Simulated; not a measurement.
# Eu2Cu2Si2, r2SCAN: a self-consistent calculation at fixed positions

Program: an electronic-structure code (development build), plane waves with its own PAW datasets. The cell is a known structure type with other elements put in, at an estimated volume. It was generated, and needn't be a real material.

## Input

Lengths are in Å, energies in eV and positions fractional. Keys for the starting density, mixing and convergence are left out.

```yaml
crystal:
  lattice:
    - [2.1675, 3.754214, 0.0]
    - [-2.1675, 3.754214, 0.0]
    - [0.0, 0.0, 7.504902]
  atoms:
    - { symbol: Eu, position: [0.0, 0.0, 0.0] }
    - { symbol: Eu, position: [0.0, 0.0, 0.5] }
    - { symbol: Cu, position: [0.3333, 0.3334, 0.25] }
    - { symbol: Cu, position: [0.6666, 0.6667, 0.75] }
    - { symbol: Si, position: [0.3333, 0.3334, 0.75] }
    - { symbol: Si, position: [0.6666, 0.6667, 0.25] }
kpoints:
  mp_grid: { grid: [5, 5, 3], shift: [0.0, 0.0, 0.0] }
magnetization:
  spin_polarized: false
scf:
  occupations: { method: fermi_dirac, width: 0.0109 }
  lower_state_search: standard
hamiltonian:
  pseudopotentials: { kind: paw }
  xc: r2scan
basis:
  ecutwfc: 500
```

## Result

- Free energy: -32089.5924 eV per cell, -5348.2654 eV per atom (its zero depends on the PAW datasets)
- Energy extrapolated to zero smearing: -32089.5924 eV per cell
- Valence electrons: 80
- k-points at the start of the run: 18
- Spin: not polarised

Electrons near each atom are the smooth valence density's integral over a sphere (radii in Å: Eu 1.40, Cu 1.40, Si 1.40). The spheres may overlap, only waves up to 11 Å⁻¹ are summed, and the values aren't ionic charges.

| Atom | Electrons |
|---|---|
| Eu 1 | 14.69 |
| Eu 2 | 14.69 |
| Cu 3 | 18.57 |
| Cu 4 | 18.57 |
| Si 5 | 3.44 |
| Si 6 | 3.44 |

Long-wave Fourier components of the smooth valence density, as its integral over the cell times exp(-iG·r), in electrons:

| h k l | d, Å | Re | Im |
|---|---|---|---|
| 0 1 0 | 3.754 | 4.93 | 0.01 |
| 1 0 0 | 3.754 | 4.93 | -0.01 |
| 1 1 0 | 3.754 | 4.94 | 0.00 |
| 0 0 2 | 3.752 | -12.7 | 0.00 |
| 0 1 1 | 3.358 | -23.9 | 0.01 |
| 0 1 -1 | 3.358 | 23.9 | -0.01 |
| 1 0 1 | 3.358 | -23.9 | -0.01 |
| 1 0 -1 | 3.358 | 23.9 | 0.01 |
| 1 1 1 | 3.358 | 23.9 | 0.00 |
| 1 1 -1 | 3.358 | -23.9 | 0.00 |
| 0 1 2 | 2.654 | 31.4 | 0.00 |
| 0 1 -2 | 2.654 | 31.4 | 0.00 |
| 1 0 2 | 2.654 | 31.4 | 0.00 |
| 1 0 -2 | 2.654 | 31.4 | 0.00 |

This state isn't known to be the ground state.
